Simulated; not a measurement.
# Pt4Ge4, PBE: a self-consistent calculation at fixed positions

Program: an electronic-structure code (development build), plane waves with its own PAW datasets. The cell is a slab in vacuum. It was generated, and needn't be a real material.

## Input

Lengths are in Å, energies in eV and positions fractional. Keys for the starting density, mixing and convergence are left out.

```yaml
crystal:
  lattice:
    - [6.114791, 0.0, 0.0]
    - [0.011486, 5.777663, 0.0]
    - [0.0, 0.0, 13.274854]
  atoms:
    - { symbol: Pt, position: [0.182918, 0.017192, 0.065308] }
    - { symbol: Pt, position: [0.723122, 0.496594, 0.212023] }
    - { symbol: Pt, position: [0.295117, 0.498426, 0.066707] }
    - { symbol: Pt, position: [0.81187, 0.013356, 0.207717] }
    - { symbol: Ge, position: [0.59897, 0.185061, 0.067468] }
    - { symbol: Ge, position: [0.08439, 0.312913, 0.21538] }
    - { symbol: Ge, position: [0.910771, 0.687913, 0.072185] }
    - { symbol: Ge, position: [0.40783, 0.837218, 0.209371] }
kpoints:
  mp_grid: { grid: [3, 3, 1], shift: [0.5, 0.0, 0.0] }
magnetization:
  spin_polarized: false
scf:
  occupations: { method: fermi_dirac }
  lower_state_search: "off"
hamiltonian:
  pseudopotentials: { kind: paw }
  xc: pbe
basis:
  ecutwfc: 420
```

## Result

- Free energy: -67270.1094 eV per cell, -8408.7637 eV per atom (its zero depends on the PAW datasets)
- Energy extrapolated to zero smearing: -67270.0106 eV per cell
- Valence electrons: 128
- k-points at the start of the run: 5
- Spin: not polarised

Electrons near each atom are the smooth valence density's integral over a sphere (radii in Å: Pt 1.40, Ge 1.40). The spheres may overlap, only waves up to 11 Å⁻¹ are summed, and the values aren't ionic charges.

| Atom | Electrons |
|---|---|
| Pt 1 | 16.93 |
| Pt 2 | 16.96 |
| Pt 3 | 16.90 |
| Pt 4 | 17.03 |
| Ge 5 | 12.79 |
| Ge 6 | 13.00 |
| Ge 7 | 12.92 |
| Ge 8 | 12.69 |

Long-wave Fourier components of the smooth valence density, as its integral over the cell times exp(-iG·r), in electrons:

| h k l | d, Å | Re | Im |
|---|---|---|---|
| 0 0 1 | 13.275 | 71.8 | -86.1 |
| 0 0 2 | 6.637 | -12.8 | -70.4 |
| 1 0 0 | 6.115 | 6.15 | 1.36 |
| 0 1 0 | 5.778 | 1.73 | -4.25 |
| 1 0 1 | 5.554 | 12.8 | -14.5 |
| 1 0 -1 | 5.554 | -7.41 | -4.99 |
| 0 1 1 | 5.298 | -1.68 | -3.12 |
| 0 1 -1 | 5.298 | 4.00 | -0.72 |
| 1 0 2 | 4.497 | -4.25 | -25.8 |
| 1 0 -2 | 4.497 | 0.19 | -19.6 |
| 0 0 3 | 4.425 | -19.6 | -11.1 |
| 0 1 2 | 4.358 | -1.53 | -0.62 |
| 0 1 -2 | 4.358 | 0.82 | 2.22 |
| 1 1 0 | 4.204 | 1.32 | -1.57 |

This state isn't known to be the ground state.
